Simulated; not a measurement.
# Ga2Y, revPBE with spin-orbit coupling: a self-consistent calculation at fixed positions

Program: an electronic-structure code (development build), plane waves with its own PAW datasets. The cell is a known structure type with other elements put in, at an estimated volume. It was generated, and needn't be a real material.

## Input

Lengths are in Å, energies in eV and positions fractional. Keys for the starting density, mixing and convergence are left out.

```yaml
crystal:
  lattice:
    - [4.318231, 0.0, 0.0]
    - [-2.159115, 3.739701, 0.0]
    - [0.0, 0.0, 4.113089]
  atoms:
    - { symbol: Ga, position: [0.3333, 0.6667, 0.5] }
    - { symbol: Ga, position: [0.6666, 0.3333, 0.5] }
    - { symbol: "Y", position: [0.0, 0.0, 0.0] }
kpoints:
  mp_grid: { grid: [5, 5, 5], shift: [0.0, 0.0, 0.0] }
magnetization:
  noncollinear: true
  spin_orbit: true
scf:
  occupations: { method: fermi_dirac }
hamiltonian:
  pseudopotentials: { kind: paw_fr }
  xc: revpbe
basis:
  ecutwfc: 420
```

## Result

- Free energy: -11430.3182 eV per cell, -3810.1061 eV per atom (its zero depends on the PAW datasets)
- Energy extrapolated to zero smearing: -11430.2987 eV per cell
- Valence electrons: 37
- k-points at the start of the run: 27
- Spin: spinor wavefunctions, with every site's spin moment under 0.01 μB

Electrons near each atom are the smooth valence density's integral over a sphere (radii in Å: Ga 1.40, Y 1.40). The spheres may overlap, only waves up to 11 Å⁻¹ are summed, and the values aren't ionic charges.

| Atom | Electrons |
|---|---|
| Ga 1 | 12.22 |
| Ga 2 | 12.22 |
| Y 3 | 8.83 |

Long-wave Fourier components of the smooth valence density, as its integral over the cell times exp(-iG·r), in electrons:

| h k l | d, Å | Re | Im |
|---|---|---|---|
| 0 0 1 | 4.113 | -13.9 | 0.00 |
| 0 1 0 | 3.740 | -3.67 | 0.00 |
| 1 0 0 | 3.740 | -3.68 | 0.00 |
| 1 -1 0 | 3.740 | -3.68 | 0.00 |
| 0 1 1 | 2.767 | 13.3 | 0.00 |
| 0 1 -1 | 2.767 | 13.3 | 0.00 |
| 1 0 1 | 2.767 | 13.3 | 0.00 |
| 1 0 -1 | 2.767 | 13.3 | 0.00 |
| 1 -1 1 | 2.767 | 13.3 | 0.00 |
| 1 -1 -1 | 2.767 | 13.3 | 0.00 |
| 1 1 0 | 2.159 | 17.9 | 0.00 |
| 1 -2 0 | 2.159 | 17.9 | 0.00 |
| 2 -1 0 | 2.159 | 17.9 | 0.01 |
| 0 0 2 | 2.057 | 17.1 | 0.00 |

This state isn't known to be the ground state.
